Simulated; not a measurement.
# Sc4Cu4Y2Rh6B2, PBE: a self-consistent calculation at fixed positions

Program: an electronic-structure code (development build), plane waves with its own PAW datasets. The cell is a stack of two films. It was generated, and needn't be a real material.

## Input

Lengths are in Å, energies in eV and positions fractional. Keys for the starting density, mixing and convergence are left out.

```yaml
crystal:
  lattice:
    - [3.639456, -0.124458, 0.08204]
    - [0.176011, -5.356524, 0.050537]
    - [0.344347, -0.149992, 15.719168]
  atoms:
    - { symbol: Sc, position: [0.117945, 0.835103, 0.060493] }
    - { symbol: Sc, position: [0.113721, 0.338619, 0.171237] }
    - { symbol: Sc, position: [0.10972, 0.843987, 0.281778] }
    - { symbol: Sc, position: [0.106377, 0.325279, 0.394545] }
    - { symbol: Cu, position: [0.598024, 0.337014, 0.062467] }
    - { symbol: Cu, position: [0.651917, 0.8499, 0.165733] }
    - { symbol: Cu, position: [0.619244, 0.335539, 0.275019] }
    - { symbol: Cu, position: [0.655532, 0.8079, 0.39365] }
    - { symbol: "Y", position: [0.035221, 0.910792, 0.665011] }
    - { symbol: "Y", position: [0.055793, 0.411903, 0.893993] }
    - { symbol: Rh, position: [0.547945, 0.690047, 0.543591] }
    - { symbol: Rh, position: [0.552223, 0.17446, 0.787871] }
    - { symbol: Rh, position: [0.549657, 0.162456, 0.542207] }
    - { symbol: Rh, position: [0.503109, 0.68791, 0.783097] }
    - { symbol: Rh, position: [0.041134, 0.436144, 0.668017] }
    - { symbol: Rh, position: [0.075555, 0.9408, 0.902197] }
    - { symbol: B, position: [0.553004, 0.442785, 0.668379] }
    - { symbol: B, position: [0.559723, 0.929749, 0.901448] }
kpoints:
  mp_grid: { grid: [5, 4, 2], shift: [0.5, 0.0, 0.5] }
magnetization:
  spin_polarized: false
scf:
  occupations: { method: fermi_dirac }
  lower_state_search: "off"
hamiltonian:
  pseudopotentials: { kind: paw }
  xc: pbe
basis:
  ecutwfc: 420
```

## Result

- Free energy: -81469.4897 eV per cell, -4526.0828 eV per atom (its zero depends on the PAW datasets)
- Energy extrapolated to zero smearing: -81469.2531 eV per cell
- Valence electrons: 250
- k-points at the start of the run: 20
- Spin: not polarised

Electrons near each atom are the smooth valence density's integral over a sphere (radii in Å: Sc 1.40, Cu 1.40, Y 1.40, Rh 1.40, B 1.15). The spheres may overlap, only waves up to 11 Å⁻¹ are summed, and the values aren't ionic charges.

| Atom | Electrons |
|---|---|
| Sc 1 | 9.67 |
| Sc 2 | 9.79 |
| Sc 3 | 9.71 |
| Sc 4 | 9.42 |
| Cu 5 | 18.44 |
| Cu 6 | 18.69 |
| Cu 7 | 18.65 |
| Cu 8 | 18.53 |
| Y 9 | 9.15 |
| Y 10 | 9.11 |
| Rh 11 | 16.19 |
| Rh 12 | 16.50 |
| Rh 13 | 16.11 |
| Rh 14 | 16.49 |
| Rh 15 | 16.98 |
| Rh 16 | 17.14 |
| B 17 | 3.71 |
| B 18 | 3.67 |

Long-wave Fourier components of the smooth valence density, as its integral over the cell times exp(-iG·r), in electrons:

| h k l | d, Å | Re | Im |
|---|---|---|---|
| 0 0 1 | 15.706 | -1.87 | 1.46 |
| 0 0 2 | 7.853 | -21.2 | -7.19 |
| 0 1 0 | 5.347 | 2.69 | 1.63 |
| 0 0 3 | 5.235 | -13.1 | -2.73 |
| 0 1 1 | 5.088 | 7.26 | -8.86 |
| 0 1 -1 | 5.036 | 6.72 | -5.87 |
| 0 1 2 | 4.454 | 0.07 | 17.6 |
| 0 1 -2 | 4.386 | 15.5 | -10.1 |
| 0 0 4 | 3.926 | -13.5 | -18.6 |
| 0 1 3 | 3.772 | -12.3 | -3.10 |
| 0 1 -3 | 3.710 | -24.9 | -17.1 |
| 1 0 0 | 3.631 | -35.4 | 27.2 |
| 1 0 1 | 3.572 | 36.9 | -1.80 |
| 1 0 -1 | 3.504 | -6.14 | -16.8 |

This state isn't known to be the ground state.
